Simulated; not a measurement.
# RuBr2, r2SCAN with spin-orbit coupling: a self-consistent calculation at fixed positions

Program: an electronic-structure code (development build), plane waves with its own PAW datasets. The cell is a known structure type with other elements put in, at an estimated volume. It was generated, and needn't be a real material.

## Input

Lengths are in Å, energies in eV and positions fractional. Keys for the starting density, mixing and convergence are left out.

```yaml
crystal:
  lattice:
    - [1.870509, 3.239813, 0.0]
    - [-1.870509, 3.239813, 0.0]
    - [0.0, 0.0, 6.19054]
  atoms:
    - { symbol: Ru, position: [0.0, 0.0, 0.0] }
    - { symbol: Br, position: [0.33333, 0.33334, 0.25] }
    - { symbol: Br, position: [0.66667, 0.66666, 0.75] }
kpoints:
  mp_grid: { grid: [6, 6, 3], shift: [0.0, 0.0, 0.5] }
magnetization:
  noncollinear: true
  spin_orbit: true
scf:
  occupations: { method: fermi_dirac, width: 0.0128 }
hamiltonian:
  pseudopotentials: { kind: paw_fr }
  xc: r2scan
basis:
  ecutwfc: 500
```

## Result

- Free energy: -11463.5229 eV per cell, -3821.1743 eV per atom (its zero depends on the PAW datasets)
- Energy extrapolated to zero smearing: -11463.5229 eV per cell
- Valence electrons: 30
- k-points at the start of the run: 17
- Spin: spinor wavefunctions, with every site's spin moment under 0.01 μB

Electrons near each atom are the smooth valence density's integral over a sphere (radii in Å: Ru 1.40, Br 1.40). The spheres may overlap, only waves up to 11 Å⁻¹ are summed, and the values aren't ionic charges.

| Atom | Electrons |
|---|---|
| Ru 1 | 14.82 |
| Br 2 | 6.10 |
| Br 3 | 6.10 |

Long-wave Fourier components of the smooth valence density, as its integral over the cell times exp(-iG·r), in electrons:

| h k l | d, Å | Re | Im |
|---|---|---|---|
| 0 0 1 | 6.191 | 14.0 | 0.00 |
| 1 1 0 | 3.240 | 7.06 | 0.00 |
| 0 1 0 | 3.240 | 7.06 | 0.00 |
| 1 0 0 | 3.240 | 7.06 | 0.00 |
| 0 0 2 | 3.095 | 3.98 | 0.00 |
| 1 1 1 | 2.870 | 13.7 | 0.00 |
| 1 1 -1 | 2.870 | 4.76 | 0.00 |
| 0 1 1 | 2.870 | 4.76 | 0.00 |
| 0 1 -1 | 2.870 | 13.7 | 0.00 |
| 1 0 1 | 2.870 | 4.76 | 0.00 |
| 1 0 -1 | 2.870 | 13.7 | 0.00 |
| 0 1 2 | 2.238 | 8.22 | 0.00 |
| 0 1 -2 | 2.238 | 8.13 | 0.00 |
| 1 0 2 | 2.238 | 8.22 | 0.00 |

This state isn't known to be the ground state.
